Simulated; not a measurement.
# Co2Zr6Al, PBE: a self-consistent calculation at fixed positions

Program: an electronic-structure code (development build), plane waves with its own PAW datasets. The cell is a known structure type with other elements put in, at an estimated volume. It was generated, and needn't be a real material.

## Input

Lengths are in Å, energies in eV and positions fractional. Keys for the starting density, mixing and convergence are left out.

```yaml
crystal:
  lattice:
    - [7.188668, 0.0, 0.0]
    - [-3.594334, 6.225573, 0.0]
    - [0.0, 0.0, 3.362904]
  atoms:
    - { symbol: Co, position: [0.3333, 0.6667, 0.5] }
    - { symbol: Co, position: [0.6667, 0.3333, 0.5] }
    - { symbol: Zr, position: [0.5961, 0.0, 0.0] }
    - { symbol: Zr, position: [0.4039, 0.4039, 0.0] }
    - { symbol: Zr, position: [0.0, 0.5961, 0.0] }
    - { symbol: Zr, position: [0.2428, 0.0, 0.5] }
    - { symbol: Zr, position: [0.7572, 0.7572, 0.5] }
    - { symbol: Zr, position: [0.0, 0.2428, 0.5] }
    - { symbol: Al, position: [0.0, 0.0, 0.0] }
kpoints:
  mp_grid: { grid: [3, 3, 5], shift: [0.0, 0.0, 0.0] }
magnetization:
  spin_polarized: false
scf:
  occupations: { method: fermi_dirac }
  lower_state_search: "off"
hamiltonian:
  pseudopotentials: { kind: paw }
  xc: pbe
basis:
  ecutwfc: 420
```

## Result

- Free energy: -35890.4616 eV per cell, -3987.8291 eV per atom (its zero depends on the PAW datasets)
- Energy extrapolated to zero smearing: -35890.2977 eV per cell
- Valence electrons: 109
- k-points at the start of the run: 12
- Spin: not polarised

Electrons near each atom are the smooth valence density's integral over a sphere (radii in Å: Co 1.39, Zr 1.40, Al 1.40). The spheres may overlap, only waves up to 11 Å⁻¹ are summed, and the values aren't ionic charges.

| Atom | Electrons |
|---|---|
| Co 1 | 16.83 |
| Co 2 | 16.83 |
| Zr 3 | 10.21 |
| Zr 4 | 10.21 |
| Zr 5 | 10.21 |
| Zr 6 | 10.56 |
| Zr 7 | 10.56 |
| Zr 8 | 10.56 |
| Al 9 | 3.49 |

Long-wave Fourier components of the smooth valence density, as its integral over the cell times exp(-iG·r), in electrons:

| h k l | d, Å | Re | Im |
|---|---|---|---|
| 0 1 0 | 6.226 | -9.07 | 0.00 |
| 1 0 0 | 6.226 | -9.07 | 0.00 |
| 1 -1 0 | 6.226 | -9.08 | 0.00 |
| 1 1 0 | 3.594 | 12.8 | 1.15 |
| 1 -2 0 | 3.594 | 12.8 | 1.15 |
| 2 -1 0 | 3.594 | 12.8 | -1.15 |
| 0 0 1 | 3.363 | -26.1 | 0.00 |
| 0 2 0 | 3.113 | -7.75 | 0.00 |
| 2 0 0 | 3.113 | -7.75 | 0.00 |
| 2 -2 0 | 3.113 | -7.72 | 0.00 |
| 0 1 1 | 2.959 | 2.86 | 0.00 |
| 0 1 -1 | 2.959 | 2.86 | 0.00 |
| 1 0 1 | 2.959 | 2.86 | 0.00 |
| 1 0 -1 | 2.959 | 2.86 | 0.00 |

This state isn't known to be the ground state.
